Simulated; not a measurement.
# HgNi2, PBE: a self-consistent calculation at fixed positions

Program: an electronic-structure code (development build), plane waves with its own PAW datasets. The cell is a known structure type with other elements put in, at an estimated volume. It was generated, and needn't be a real material.

## Input

Lengths are in Å, energies in eV and positions fractional. Keys for the starting density, mixing and convergence are left out.

```yaml
crystal:
  lattice:
    - [0.0, 3.079638, 3.079638]
    - [3.079638, 0.0, 3.079638]
    - [3.079638, 3.079638, 0.0]
  atoms:
    - { symbol: Hg, position: [0.0, 0.0, 0.0] }
    - { symbol: Ni, position: [0.25, 0.25, 0.25] }
    - { symbol: Ni, position: [0.75, 0.75, 0.75] }
kpoints:
  mp_grid: { grid: [5, 5, 5], shift: [0.0, 0.0, 0.0] }
magnetization:
  spin_polarized: false
scf:
  occupations: { method: gaussian, width: 0.0647 }
  lower_state_search: "off"
hamiltonian:
  pseudopotentials: { kind: paw }
  xc: pbe
basis:
  ecutwfc: 420
```

## Result

- Free energy: -25490.6930 eV per cell, -8496.8977 eV per atom (its zero depends on the PAW datasets)
- Energy extrapolated to zero smearing: -25490.6876 eV per cell
- Valence electrons: 56
- k-points at the start of the run: 10
- Spin: not polarised

Electrons near each atom are the smooth valence density's integral over a sphere (radii in Å: Hg 1.40, Ni 1.38). The spheres may overlap, only waves up to 11 Å⁻¹ are summed, and the values aren't ionic charges.

| Atom | Electrons |
|---|---|
| Hg 1 | 18.64 |
| Ni 2 | 17.31 |
| Ni 3 | 17.31 |

Long-wave Fourier components of the smooth valence density, as its integral over the cell times exp(-iG·r), in electrons:

| h k l | d, Å | Re | Im |
|---|---|---|---|
| 0 0 1 | 3.556 | 14.1 | 0.00 |
| 0 1 0 | 3.556 | 14.1 | 0.00 |
| 1 0 0 | 3.556 | 14.1 | 0.00 |
| 1 1 1 | 3.556 | 14.1 | 0.00 |
| 0 1 1 | 3.080 | -14.7 | 0.00 |
| 1 0 1 | 3.080 | -14.7 | 0.00 |
| 1 1 0 | 3.080 | -14.7 | 0.00 |
| 0 1 -1 | 2.178 | 31.3 | 0.00 |
| 1 0 -1 | 2.178 | 31.3 | 0.00 |
| 1 1 2 | 2.178 | 31.3 | 0.00 |
| 1 2 1 | 2.178 | 31.3 | 0.00 |
| 1 -1 0 | 2.178 | 31.3 | 0.00 |
| 2 1 1 | 2.178 | 31.3 | 0.00 |
| 0 1 2 | 1.857 | 6.77 | 0.00 |

This state isn't known to be the ground state.
